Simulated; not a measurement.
# Se4Y4F4, r2SCAN: a self-consistent calculation at fixed positions

Program: an electronic-structure code (development build), plane waves with its own PAW datasets. The cell matches entry 2107099 of the Crystallography Open Database, at 0.983 times its volume per atom.

## Input

Lengths are in Å, energies in eV and positions fractional. Keys for the starting density, mixing and convergence are left out.

```yaml
crystal:
  lattice:
    - [9.854083, 0.0, 0.0]
    - [0.0, 6.277107, 0.0]
    - [0.0, 0.0, 4.05616]
  atoms:
    - { symbol: Se, position: [0.4216, 0.2332, 0.25] }
    - { symbol: Se, position: [0.5784, 0.7668, 0.75] }
    - { symbol: Se, position: [0.9216, 0.2668, 0.25] }
    - { symbol: Se, position: [0.0784, 0.7332, 0.75] }
    - { symbol: "Y", position: [0.1647, 0.0328, 0.25] }
    - { symbol: "Y", position: [0.8353, 0.9672, 0.75] }
    - { symbol: "Y", position: [0.6647, 0.4672, 0.25] }
    - { symbol: "Y", position: [0.3353, 0.5328, 0.75] }
    - { symbol: F, position: [0.469, 0.096, 0.75] }
    - { symbol: F, position: [0.531, 0.904, 0.25] }
    - { symbol: F, position: [0.969, 0.404, 0.75] }
    - { symbol: F, position: [0.031, 0.596, 0.25] }
kpoints:
  mp_grid: { grid: [2, 3, 5], shift: [0.0, 0.5, 0.5] }
magnetization:
  spin_polarized: false
scf:
  occupations: { method: fermi_dirac }
  lower_state_search: "off"
hamiltonian:
  pseudopotentials: { kind: paw }
  xc: r2scan
basis:
  ecutwfc: 500
```

## Result

- Free energy: -40593.3724 eV per cell, -3382.7810 eV per atom (its zero depends on the PAW datasets)
- Energy extrapolated to zero smearing: -40593.3464 eV per cell
- Valence electrons: 136
- k-points at the start of the run: 12
- Spin: not polarised

Electrons near each atom are the smooth valence density's integral over a sphere (radii in Å: Se 1.40, Y 1.40, F 0.96). The spheres may overlap, only waves up to 11 Å⁻¹ are summed, and the values aren't ionic charges.

| Atom | Electrons |
|---|---|
| Se 1 | 15.15 |
| Se 2 | 15.15 |
| Se 3 | 15.15 |
| Se 4 | 15.15 |
| Y 5 | 8.79 |
| Y 6 | 8.79 |
| Y 7 | 8.79 |
| Y 8 | 8.79 |
| F 9 | 6.72 |
| F 10 | 6.72 |
| F 11 | 6.72 |
| F 12 | 6.72 |

Long-wave Fourier components of the smooth valence density, as its integral over the cell times exp(-iG·r), in electrons:

| h k l | d, Å | Re | Im |
|---|---|---|---|
| 1 1 0 | 5.294 | -9.79 | 0.00 |
| 1 -1 0 | 5.294 | -9.79 | 0.00 |
| 2 0 0 | 4.927 | 39.4 | 0.00 |
| 2 1 0 | 3.876 | 42.6 | 0.00 |
| 2 -1 0 | 3.876 | -42.6 | 0.00 |
| 0 1 1 | 3.407 | -38.7 | 0.00 |
| 0 1 -1 | 3.407 | 38.7 | 0.00 |
| 1 1 1 | 3.220 | -17.4 | 0.00 |
| 1 1 -1 | 3.220 | 17.4 | 0.00 |
| 1 -1 1 | 3.220 | -17.4 | 0.00 |
| 1 -1 -1 | 3.220 | 17.4 | 0.00 |
| 0 2 0 | 3.139 | -15.6 | 0.00 |
| 2 0 1 | 3.131 | 9.71 | 0.00 |
| 2 0 -1 | 3.131 | -9.71 | 0.00 |

This state isn't known to be the ground state.
